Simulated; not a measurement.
# ZnI2, r2SCAN with spin-orbit coupling: a self-consistent calculation at fixed positions

Program: an electronic-structure code (development build), plane waves with its own PAW datasets. The cell matches entry 9009122 of the Crystallography Open Database, at 1.024 times its volume per atom.

## Input

Lengths are in Å, energies in eV and positions fractional. Keys for the starting density, mixing and convergence are left out.

```yaml
crystal:
  lattice:
    - [4.283603, 0.0, 0.0]
    - [-2.141802, 3.709711, 0.0]
    - [0.0, 0.0, 6.591709]
  atoms:
    - { symbol: Zn, position: [0.0, 0.0, 0.0] }
    - { symbol: I, position: [0.33333, 0.66667, 0.25] }
    - { symbol: I, position: [0.66667, 0.33333, 0.75] }
kpoints:
  mp_grid: { grid: [5, 5, 3], shift: [0.0, 0.0, 0.0] }
magnetization:
  noncollinear: true
  spin_orbit: true
scf:
  occupations: { method: gaussian, width: 0.1995 }
hamiltonian:
  pseudopotentials: { kind: paw_fr }
  xc: r2scan
basis:
  ecutwfc: 500
```

## Result

- Free energy: -18357.0263 eV per cell, -6119.0088 eV per atom (its zero depends on the PAW datasets)
- Energy extrapolated to zero smearing: -18357.0263 eV per cell
- Valence electrons: 46
- k-points at the start of the run: 12
- Spin: spinor wavefunctions, with every site's spin moment under 0.01 μB

Electrons near each atom are the smooth valence density's integral over a sphere (radii in Å: Zn 1.40, I 1.40). The spheres may overlap, only waves up to 11 Å⁻¹ are summed, and the values aren't ionic charges.

| Atom | Electrons |
|---|---|
| Zn 1 | 10.79 |
| I 2 | 15.05 |
| I 3 | 15.05 |

Long-wave Fourier components of the smooth valence density, as the integral over the cell of the density times exp(-iG·r), in electrons:

| h k l | d, Å | Re | Im |
|---|---|---|---|
| 0 0 1 | 6.592 | 10.9 | 0.00 |
| 1 0 0 | 3.710 | -2.64 | 0.00 |
| 1 -1 0 | 3.710 | -2.64 | 0.00 |
| 0 1 0 | 3.710 | -2.64 | 0.00 |
| 0 0 2 | 3.296 | -13.0 | 0.00 |
| 1 0 1 | 3.233 | -9.98 | 0.00 |
| 1 0 -1 | 3.233 | 27.3 | 0.00 |
| 1 -1 1 | 3.233 | 27.3 | 0.00 |
| 1 -1 -1 | 3.233 | -9.98 | 0.00 |
| 0 1 1 | 3.233 | 27.3 | 0.00 |
| 0 1 -1 | 3.233 | -9.98 | 0.00 |
| 0 1 2 | 2.464 | 15.8 | 0.00 |
| 0 1 -2 | 2.464 | 15.7 | 0.00 |
| 1 0 2 | 2.464 | 15.7 | 0.00 |

This state isn't known to be the ground state.
